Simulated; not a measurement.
# PbO3Ti, ωPBEh: a self-consistent calculation at fixed positions

Program: an electronic-structure code (development build), plane waves with its own PAW datasets. The cell is a known structure type with other elements put in, at an estimated volume. It was generated, and needn't be a real material.

## Input

Lengths are in Å, energies in eV and positions fractional. Keys for the starting density, mixing and convergence are left out.

```yaml
crystal:
  lattice:
    - [2.922461, 2.925934, 0.0]
    - [2.922461, -2.925934, 0.0]
    - [0.0, 0.0, -4.102361]
  atoms:
    - { symbol: Pb, position: [0.0, 0.0, 0.0] }
    - { symbol: O, position: [0.482, 0.038, 0.5] }
    - { symbol: O, position: [0.962, 0.518, 0.5] }
    - { symbol: O, position: [0.48, 0.52, 0.0] }
    - { symbol: Ti, position: [0.469, 0.531, 0.5], spin: 1.0 }
kpoints:
  mp_grid: { grid: [3, 3, 3], shift: [0, 0, 0] }
magnetization:
  spin_polarized: true
scf:
  occupations: { method: gaussian, width: 0.0616 }
hamiltonian:
  pseudopotentials: { kind: paw }
  xc: wpbeh
basis:
  ecutwfc: 420
```

## Result

The hybrid ran on the mesh above. Its free energy and density were then corrected to a 4×4×5 mesh, by adding the change that a PBE run showed between the two meshes.

- Free energy: -16103.5981 eV per cell, -3220.7196 eV per atom (its zero depends on the PAW datasets)
- Valence electrons: 44
- k-points at the start of the run: 8
- Spin: collinear, with every site's spin moment under 0.01 μB

Electrons near each atom are the smooth valence density's integral over a sphere (radii in Å: Pb 1.40, O 0.95, Ti 1.40). The spheres may overlap, only waves up to 11 Å⁻¹ are summed, and the values aren't ionic charges.

| Atom | Electrons |
|---|---|
| Pb 1 | 11.66 |
| O 2 | 5.64 |
| O 3 | 5.64 |
| O 4 | 5.65 |
| Ti 5 | 11.12 |

Long-wave Fourier components of the smooth valence density, as the integral over the cell of the density times exp(-iG·r), in electrons:

| h k l | d, Å | Re | Im |
|---|---|---|---|
| 0 1 0 | 4.135 | -4.23 | 1.66 |
| 1 0 0 | 4.135 | -4.23 | -1.66 |
| 0 0 1 | 4.102 | -4.32 | 0.00 |
| 1 -1 0 | 2.926 | 9.55 | 0.65 |
| 1 1 0 | 2.922 | 9.72 | 0.00 |
| 0 1 1 | 2.912 | 9.62 | -0.22 |
| 0 1 -1 | 2.912 | 9.62 | -0.22 |
| 1 0 1 | 2.912 | 9.62 | 0.22 |
| 1 0 -1 | 2.912 | 9.62 | 0.22 |
| 1 -1 1 | 2.382 | 11.0 | 1.34 |
| 1 -1 -1 | 2.382 | 11.0 | 1.34 |
| 1 1 1 | 2.380 | 11.1 | 0.00 |
| 1 1 -1 | 2.380 | 11.1 | 0.00 |
| 0 2 0 | 2.068 | 18.1 | -4.82 |

This state isn't known to be the ground state. A hybrid can settle in a wrong state on a partly filled d or f shell, so these values are doubtful.
